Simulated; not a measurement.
# S8GeMo6, PBE: a self-consistent calculation at fixed positions

Program: an electronic-structure code (development build), plane waves with its own PAW datasets. The cell is a known structure type with other elements put in, at an estimated volume. It was generated, and needn't be a real material.

## Input

Lengths are in Å, energies in eV and positions fractional. Keys for the starting density, mixing and convergence are left out.

```yaml
crystal:
  lattice:
    - [6.526791, 0.0, 0.0]
    - [0.034179, 6.526701, 0.0]
    - [0.034179, 0.033999, 6.526611]
  atoms:
    - { symbol: S, position: [0.37939, 0.12593, 0.74358] }
    - { symbol: S, position: [0.74358, 0.37939, 0.12593] }
    - { symbol: S, position: [0.12593, 0.74358, 0.37939] }
    - { symbol: S, position: [0.62061, 0.87407, 0.25642] }
    - { symbol: S, position: [0.25642, 0.62061, 0.87407] }
    - { symbol: S, position: [0.87407, 0.25642, 0.62061] }
    - { symbol: S, position: [0.24117, 0.24117, 0.24117] }
    - { symbol: S, position: [0.75883, 0.75883, 0.75883] }
    - { symbol: Ge, position: [0.0, 0.0, 0.0] }
    - { symbol: Mo, position: [0.22509, 0.41632, 0.56109] }
    - { symbol: Mo, position: [0.56109, 0.22509, 0.41632] }
    - { symbol: Mo, position: [0.41632, 0.56109, 0.22509] }
    - { symbol: Mo, position: [0.77491, 0.58368, 0.43891] }
    - { symbol: Mo, position: [0.43891, 0.77491, 0.58368] }
    - { symbol: Mo, position: [0.58368, 0.43891, 0.77491] }
kpoints:
  mp_grid: { grid: [3, 3, 3], shift: [0.0, 0.0, 0.0] }
magnetization:
  spin_polarized: false
scf:
  occupations: { method: fermi_dirac, width: 0.1143 }
  lower_state_search: "off"
hamiltonian:
  pseudopotentials: { kind: paw }
  xc: pbe
basis:
  ecutwfc: 420
```

## Result

- Free energy: -41256.9903 eV per cell, -2750.4660 eV per atom (its zero depends on the PAW datasets)
- Energy extrapolated to zero smearing: -41256.8076 eV per cell
- Valence electrons: 146
- k-points at the start of the run: 6
- Spin: not polarised

Electrons near each atom are the smooth valence density's integral over a sphere (radii in Å: S 1.32, Ge 1.40, Mo 1.40). The spheres may overlap, only waves up to 11 Å⁻¹ are summed, and the values aren't ionic charges.

| Atom | Electrons |
|---|---|
| S 1 | 5.49 |
| S 2 | 5.49 |
| S 3 | 5.49 |
| S 4 | 5.49 |
| S 5 | 5.49 |
| S 6 | 5.49 |
| S 7 | 5.55 |
| S 8 | 5.55 |
| Ge 9 | 12.28 |
| Mo 10 | 12.96 |
| Mo 11 | 12.96 |
| Mo 12 | 12.96 |
| Mo 13 | 12.96 |
| Mo 14 | 12.96 |
| Mo 15 | 12.96 |

Long-wave Fourier components of the smooth valence density, as its integral over the cell times exp(-iG·r), in electrons:

| h k l | d, Å | Re | Im |
|---|---|---|---|
| 0 0 1 | 6.527 | -27.3 | 0.00 |
| 0 1 0 | 6.527 | -27.3 | 0.00 |
| 1 0 0 | 6.527 | -27.3 | 0.00 |
| 0 1 1 | 4.627 | 19.0 | 0.00 |
| 1 0 1 | 4.627 | 19.0 | 0.00 |
| 1 1 0 | 4.627 | 19.0 | 0.00 |
| 0 1 -1 | 4.603 | 17.9 | 0.00 |
| 1 0 -1 | 4.603 | 17.9 | 0.00 |
| 1 -1 0 | 4.603 | 17.9 | 0.00 |
| 1 1 1 | 3.788 | 25.9 | 0.00 |
| 1 1 -1 | 3.762 | 15.1 | 0.00 |
| 1 -1 -1 | 3.762 | 15.1 | 0.00 |
| 1 -1 1 | 3.762 | 15.1 | 0.00 |
| 0 0 2 | 3.263 | 2.82 | 0.00 |

This state isn't known to be the ground state.
